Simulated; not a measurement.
# CaAg2Ga2, a composed functional: a self-consistent calculation at fixed positions

Program: an electronic-structure code (development build), plane waves with its own PAW datasets. The cell is a known structure type with other elements put in, at an estimated volume. It was generated, and needn't be a real material.

## Input

Lengths are in Å, energies in eV and positions fractional. Keys for the starting density, mixing and convergence are left out.

```yaml
crystal:
  lattice:
    - [0.0, 4.542546, 0.0]
    - [4.542546, 0.0, 0.0]
    - [2.271273, 2.271273, -5.244949]
  atoms:
    - { symbol: Ca, position: [0.0, 0.0, 0.0] }
    - { symbol: Ag, position: [0.75, 0.25, 0.5] }
    - { symbol: Ag, position: [0.25, 0.75, 0.5] }
    - { symbol: Ga, position: [0.379, 0.379, 0.242] }
    - { symbol: Ga, position: [0.621, 0.621, 0.758] }
kpoints:
  mp_grid: { grid: [4, 4, 4], shift: [0.0, 0.0, 0.5] }
magnetization:
  spin_polarized: false
scf:
  occupations: { method: gaussian, width: 0.0612 }
  lower_state_search: "off"
hamiltonian:
  pseudopotentials: { kind: paw }
  xc: { exchange: { slater: 0.71, rpw86: 0.29 }, correlation: pbe }
basis:
  ecutwfc: 420
```

## Result

- Free energy: -24148.2988 eV per cell, -4829.6598 eV per atom (its zero depends on the PAW datasets)
- Energy extrapolated to zero smearing: -24148.2950 eV per cell
- Valence electrons: 74
- k-points at the start of the run: 11
- Spin: not polarised

Electrons near each atom are the smooth valence density's integral over a sphere (radii in Å: Ca 1.40, Ag 1.40, Ga 1.40). The spheres may overlap, only waves up to 11 Å⁻¹ are summed, and the values aren't ionic charges.

| Atom | Electrons |
|---|---|
| Ca 1 | 8.27 |
| Ag 2 | 18.10 |
| Ag 3 | 18.10 |
| Ga 4 | 12.06 |
| Ga 5 | 12.06 |

Long-wave Fourier components of the smooth valence density, as its integral over the cell times exp(-iG·r), in electrons:

| h k l | d, Å | Re | Im |
|---|---|---|---|
| 0 0 1 | 5.245 | -23.9 | 0.00 |
| 0 1 0 | 4.168 | -8.29 | 0.00 |
| 0 1 1 | 4.168 | -8.29 | 0.00 |
| 1 0 0 | 4.168 | -8.29 | 0.00 |
| 1 0 1 | 4.168 | -8.29 | 0.00 |
| 1 1 1 | 3.212 | -1.79 | 0.00 |
| 1 -1 0 | 3.212 | -1.79 | 0.00 |
| 0 1 2 | 2.771 | 16.4 | 0.00 |
| 0 1 -1 | 2.771 | 16.4 | 0.00 |
| 1 0 2 | 2.771 | 16.4 | 0.00 |
| 1 0 -1 | 2.771 | 16.4 | 0.00 |
| 1 1 0 | 2.739 | 29.4 | 0.00 |
| 1 1 2 | 2.739 | 29.4 | 0.00 |
| 1 -1 1 | 2.739 | 29.4 | 0.00 |

This state isn't known to be the ground state.
